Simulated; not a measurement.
# La4Cu4Si4, r2SCAN: a self-consistent calculation at fixed positions

Program: an electronic-structure code (development build), plane waves with its own PAW datasets. The cell is a slab in vacuum. It was generated, and needn't be a real material.

## Input

Lengths are in Å, energies in eV and positions fractional. Keys for the starting density, mixing and convergence are left out.

```yaml
crystal:
  lattice:
    - [4.186698, 0.0, 0.0]
    - [-1.968208, 3.723836, 0.0]
    - [0.0, 0.0, 31.1330287]
  atoms:
    - { symbol: La, position: [0.015851, 0.043533, 0.33761858] }
    - { symbol: La, position: [0.003337, 0.253077, 0.59525633] }
    - { symbol: La, position: [0.011167, 0.140231, 0.46568578] }
    - { symbol: La, position: [0.056444, 0.327178, 0.72697806] }
    - { symbol: Cu, position: [0.365184, 0.794889, 0.39566735] }
    - { symbol: Cu, position: [0.35292, 0.957653, 0.65964281] }
    - { symbol: Cu, position: [0.68916, 0.355429, 0.27653416] }
    - { symbol: Cu, position: [0.669622, 0.539758, 0.53311039] }
    - { symbol: Si, position: [0.325459, 0.686436, 0.27302194] }
    - { symbol: Si, position: [0.375615, 0.908053, 0.53312942] }
    - { symbol: Si, position: [0.686887, 0.434916, 0.40559008] }
    - { symbol: Si, position: [0.683232, 0.601717, 0.66220768] }
kpoints:
  mp_grid: { grid: [5, 5, 1], shift: [0.5, 0.5, 0.0] }
magnetization:
  spin_polarized: false
scf:
  occupations: { method: fermi_dirac }
  lower_state_search: "off"
hamiltonian:
  pseudopotentials: { kind: paw }
  xc: r2scan
efield:
  axis: 3
  dipole_correction: true
basis:
  ecutwfc: 500
```

## Result

- Free energy: -54144.1063 eV per cell, -4512.0089 eV per atom (its zero depends on the PAW datasets)
- Energy extrapolated to zero smearing: -54143.9588 eV per cell
- Valence electrons: 136
- k-points at the start of the run: 13
- Spin: not polarised

Electrons near each atom are the smooth valence density's integral over a sphere (radii in Å: La 1.40, Cu 1.40, Si 1.40). The spheres may overlap, only waves up to 11 Å⁻¹ are summed, and the values aren't ionic charges.

| Atom | Electrons |
|---|---|
| La 1 | 8.23 |
| La 2 | 8.23 |
| La 3 | 8.21 |
| La 4 | 8.14 |
| Cu 5 | 18.72 |
| Cu 6 | 18.70 |
| Cu 7 | 18.57 |
| Cu 8 | 18.73 |
| Si 9 | 3.17 |
| Si 10 | 3.47 |
| Si 11 | 3.46 |
| Si 12 | 3.42 |

Long-wave Fourier components of the smooth valence density, as its integral over the cell times exp(-iG·r), in electrons:

| h k l | d, Å | Re | Im |
|---|---|---|---|
| 0 0 1 | 31.133 | -83.6 | -7.00 |
| 0 0 2 | 15.566 | -5.52 | 0.28 |
| 0 0 3 | 10.378 | 30.7 | 8.54 |
| 0 0 4 | 7.783 | 1.04 | -2.59 |
| 0 0 5 | 6.227 | -16.0 | -6.33 |
| 0 0 6 | 5.189 | -1.93 | -7.40 |
| 0 0 7 | 4.448 | 8.94 | 37.4 |
| 0 0 8 | 3.892 | 7.54 | -46.6 |
| 0 1 0 | 3.724 | -1.46 | -2.04 |
| 1 0 0 | 3.701 | -15.9 | 1.68 |
| 0 1 1 | 3.697 | -1.79 | 2.37 |
| 0 1 -1 | 3.697 | 1.83 | -16.8 |
| 1 0 1 | 3.676 | 25.7 | 5.39 |
| 1 0 -1 | 3.676 | -3.59 | -4.52 |

This state isn't known to be the ground state.
